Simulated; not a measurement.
# Lu2HNClSr2, BLYP: a self-consistent calculation at fixed positions

Program: an electronic-structure code (development build), plane waves with its own PAW datasets. The cell is a stack of two films. It was generated, and needn't be a real material.

## Input

Lengths are in Å, energies in eV and positions fractional. Keys for the starting density, mixing and convergence are left out.

```yaml
crystal:
  lattice:
    - [3.691247, 0.021324, 0.026687]
    - [-1.806639, 6.685772, 0.063748]
    - [0.04691, 0.074128, 6.517444]
  atoms:
    - { symbol: Lu, position: [0.224489, 0.101326, 0.134111] }
    - { symbol: Lu, position: [0.454364, 0.593541, 0.207308] }
    - { symbol: H, position: [0.850043, 0.34746, 0.179485] }
    - { symbol: "N", position: [0.983821, 0.605707, 0.71217] }
    - { symbol: Cl, position: [0.25162, 0.126685, 0.417622] }
    - { symbol: Sr, position: [0.601358, 0.813616, 0.555879] }
    - { symbol: Sr, position: [0.378943, 0.397094, 0.878359] }
kpoints:
  mp_grid: { grid: [5, 3, 3], shift: [0.0, 0.0, 0.5] }
magnetization:
  spin_polarized: false
scf:
  occupations: { method: cold, width: 0.0608 }
  lower_state_search: "off"
hamiltonian:
  pseudopotentials: { kind: paw }
  xc: blyp
basis:
  ecutwfc: 420
```

## Result

- Free energy: -38104.7878 eV per cell, -5443.5411 eV per atom (its zero depends on the PAW datasets)
- Energy extrapolated to zero smearing: -38104.7877 eV per cell
- Valence electrons: 83
- k-points at the start of the run: 23
- Spin: not polarised

Electrons near each atom are the smooth valence density's integral over a sphere (radii in Å: Lu 1.40, H 0.66, N 1.02, Cl 1.28, Sr 1.40). The spheres may overlap, only waves up to 11 Å⁻¹ are summed, and the values aren't ionic charges.

| Atom | Electrons |
|---|---|
| Lu 1 | 23.91 |
| Lu 2 | 22.99 |
| H 3 | 0.63 |
| N 4 | 4.59 |
| Cl 5 | 7.06 |
| Sr 6 | 8.25 |
| Sr 7 | 8.43 |

Long-wave Fourier components of the smooth valence density, as its integral over the cell times exp(-iG·r), in electrons:

| h k l | d, Å | Re | Im |
|---|---|---|---|
| 0 1 0 | 6.695 | -4.09 | -0.37 |
| 0 0 1 | 6.516 | 13.5 | -29.5 |
| 0 1 1 | 4.723 | -5.16 | -15.7 |
| 0 1 -1 | 4.617 | 0.29 | -8.33 |
| 1 0 0 | 3.568 | -19.1 | -27.6 |
| 1 -1 0 | 3.548 | 31.6 | 1.52 |
| 0 2 0 | 3.347 | 10.6 | -32.4 |
| 0 0 2 | 3.258 | -15.3 | -24.3 |
| 1 0 1 | 3.156 | -20.5 | -1.18 |
| 1 -1 1 | 3.126 | 14.8 | -25.5 |
| 1 -1 -1 | 3.106 | 8.98 | 14.1 |
| 1 0 -1 | 3.104 | 16.0 | -28.0 |
| 0 2 1 | 3.005 | -20.7 | -20.1 |
| 0 1 2 | 2.956 | 18.4 | -14.1 |

This state isn't known to be the ground state.
